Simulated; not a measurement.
# Hg2Ce2CsSe6, PBE: a self-consistent calculation at fixed positions

Program: an electronic-structure code (development build), plane waves with its own PAW datasets. The cell is a crystal's, with a point defect. It was generated, and needn't be a real material.

## Input

Lengths are in Å, energies in eV and positions fractional. Keys for the starting density, mixing and convergence are left out.

```yaml
crystal:
  lattice:
    - [4.523599, -0.028943, -0.061412]
    - [2.313987, -7.93607, -0.207478]
    - [0.158963, -0.253772, -11.347591]
  atoms:
    - { symbol: Hg, position: [0.465658, 0.08857, 0.749889] }
    - { symbol: Hg, position: [0.540278, 0.90868, 0.24653] }
    - { symbol: Ce, position: [0.990204, 0.007394, 0.001285] }
    - { symbol: Ce, position: [0.9904, 0.004831, 0.499112] }
    - { symbol: Cs, position: [0.261047, 0.483559, 0.254003] }
    - { symbol: Se, position: [0.379705, 0.246397, 0.951518] }
    - { symbol: Se, position: [0.633498, 0.741131, 0.447873] }
    - { symbol: Se, position: [0.633362, 0.750123, 0.051517] }
    - { symbol: Se, position: [0.359063, 0.251495, 0.54898] }
    - { symbol: Se, position: [0.068186, 0.870007, 0.748166] }
    - { symbol: Se, position: [0.946151, 0.1232, 0.249597] }
kpoints:
  mp_grid: { grid: [4, 3, 2], shift: [0.0, 0.0, 0.5] }
magnetization:
  spin_polarized: false
scf:
  occupations: { method: fermi_dirac }
  lower_state_search: "off"
hamiltonian:
  pseudopotentials: { kind: paw }
  xc: pbe
total_charge: 2
basis:
  ecutwfc: 420
```

## Result

- Free energy: -79286.3061 eV per cell, -7207.8460 eV per atom (its zero depends on the PAW datasets)
- Energy extrapolated to zero smearing: -79286.1578 eV per cell
- Valence electrons: 167
- k-points at the start of the run: 12
- Spin: not polarised

Electrons near each atom are the smooth valence density's integral over a sphere (radii in Å: Hg 1.40, Ce 1.40, Cs 1.40, Se 1.40). The spheres may overlap, only waves up to 11 Å⁻¹ are summed, and the values aren't ionic charges.

| Atom | Electrons |
|---|---|
| Hg 1 | 18.51 |
| Hg 2 | 18.56 |
| Ce 3 | 9.14 |
| Ce 4 | 9.12 |
| Cs 5 | 6.66 |
| Se 6 | 14.83 |
| Se 7 | 14.82 |
| Se 8 | 14.84 |
| Se 9 | 14.84 |
| Se 10 | 14.78 |
| Se 11 | 14.93 |

Long-wave Fourier components of the smooth valence density, as its integral over the cell times exp(-iG·r), in electrons:

| h k l | d, Å | Re | Im |
|---|---|---|---|
| 0 0 1 | 11.336 | 0.09 | -8.80 |
| 0 1 0 | 7.915 | 64.2 | -0.81 |
| 0 1 1 | 6.629 | 17.4 | 6.56 |
| 0 1 -1 | 6.359 | -14.0 | -6.49 |
| 0 0 2 | 5.668 | -6.00 | -0.89 |
| 0 1 2 | 4.708 | -25.3 | -2.68 |
| 0 1 -2 | 4.514 | -26.1 | 0.12 |
| 1 1 0 | 4.362 | -29.9 | 4.78 |
| 1 0 0 | 4.334 | -27.7 | -4.29 |
| 1 1 1 | 4.125 | -26.3 | 1.64 |
| 1 0 1 | 4.067 | 21.9 | 1.27 |
| 1 0 -1 | 4.030 | -25.0 | 1.47 |
| 1 1 -1 | 4.020 | 25.9 | 0.30 |
| 0 2 0 | 3.958 | -20.3 | -1.70 |

This state isn't known to be the ground state.
